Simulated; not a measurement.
# CrSe2K, PBE: a self-consistent calculation at fixed positions

Program: an electronic-structure code (development build), plane waves with its own PAW datasets. The cell is a crystal's, with a point defect. It was generated, and needn't be a real material.

## Input

Lengths are in Å, energies in eV and positions fractional. Keys for the starting density, mixing and convergence are left out.

```yaml
crystal:
  lattice:
    - [0.024082, 3.839022, 0.009813]
    - [3.312588, -1.898654, -0.002969]
    - [-1.098927, 1.893486, -7.400436]
  atoms:
    - { symbol: Cr, position: [0.777086, 0.729321, 0.185128], spin: 3.0 }
    - { symbol: Se, position: [0.221416, 0.280976, 0.816363] }
    - { symbol: Se, position: [0.494318, 0.003859, 0.017028] }
    - { symbol: K, position: [0.98337, 0.498259, 0.499377] }
kpoints:
  mp_grid: { grid: [5, 6, 3], shift: [0.5, 0.5, 0.0] }
magnetization:
  spin_polarized: true
scf:
  occupations: { method: cold, width: 0.2178 }
hamiltonian:
  pseudopotentials: { kind: paw }
  xc: pbe
basis:
  ecutwfc: 420
```

## Result

- Free energy: -15851.6625 eV per cell, -3962.9156 eV per atom (its zero depends on the PAW datasets)
- Energy extrapolated to zero smearing: -15851.6625 eV per cell
- Valence electrons: 55
- k-points at the start of the run: 45
- Spin: collinear
- Total spin moment of the cell: about 3.7 μB

Electrons near each atom are the smooth valence density's integral over a sphere (radii in Å: Cr 1.40, Se 1.40, K 1.40). The spheres may overlap, only waves up to 11 Å⁻¹ are summed, and the values aren't ionic charges. The spin moments are the program's own, from other spheres that don't overlap.

| Atom | Electrons | Spin moment, μB |
|---|---|---|
| Cr 1 | 13.10 | 3.43 |
| Se 2 | 15.01 | -0.16 |
| Se 3 | 15.13 | -0.20 |
| K 4 | 7.90 | 0.04 |

Long-wave Fourier components of the smooth valence density, as its integral over the cell times exp(-iG·r), in electrons:

| h k l | d, Å | Re | Im |
|---|---|---|---|
| 0 0 1 | 7.405 | 18.0 | 0.19 |
| 0 0 2 | 3.702 | 2.17 | -1.36 |
| 1 0 0 | 3.308 | -2.30 | -1.44 |
| 0 1 0 | 3.287 | 2.50 | -1.85 |
| 1 -1 1 | 3.269 | -4.47 | 2.74 |
| 1 0 1 | 3.196 | 3.95 | -0.05 |
| 0 1 -1 | 3.186 | -3.88 | 1.24 |
| 1 -1 0 | 3.172 | 3.30 | 0.01 |
| 1 0 -1 | 2.870 | -31.6 | -2.95 |
| 0 1 1 | 2.851 | 31.6 | -2.71 |
| 1 -1 2 | 2.836 | -32.3 | 1.31 |
| 1 0 2 | 2.665 | 5.94 | 3.35 |
| 0 1 -2 | 2.663 | -6.15 | 3.26 |
| 1 -1 -1 | 2.658 | 7.36 | -1.77 |

This state isn't known to be the ground state.
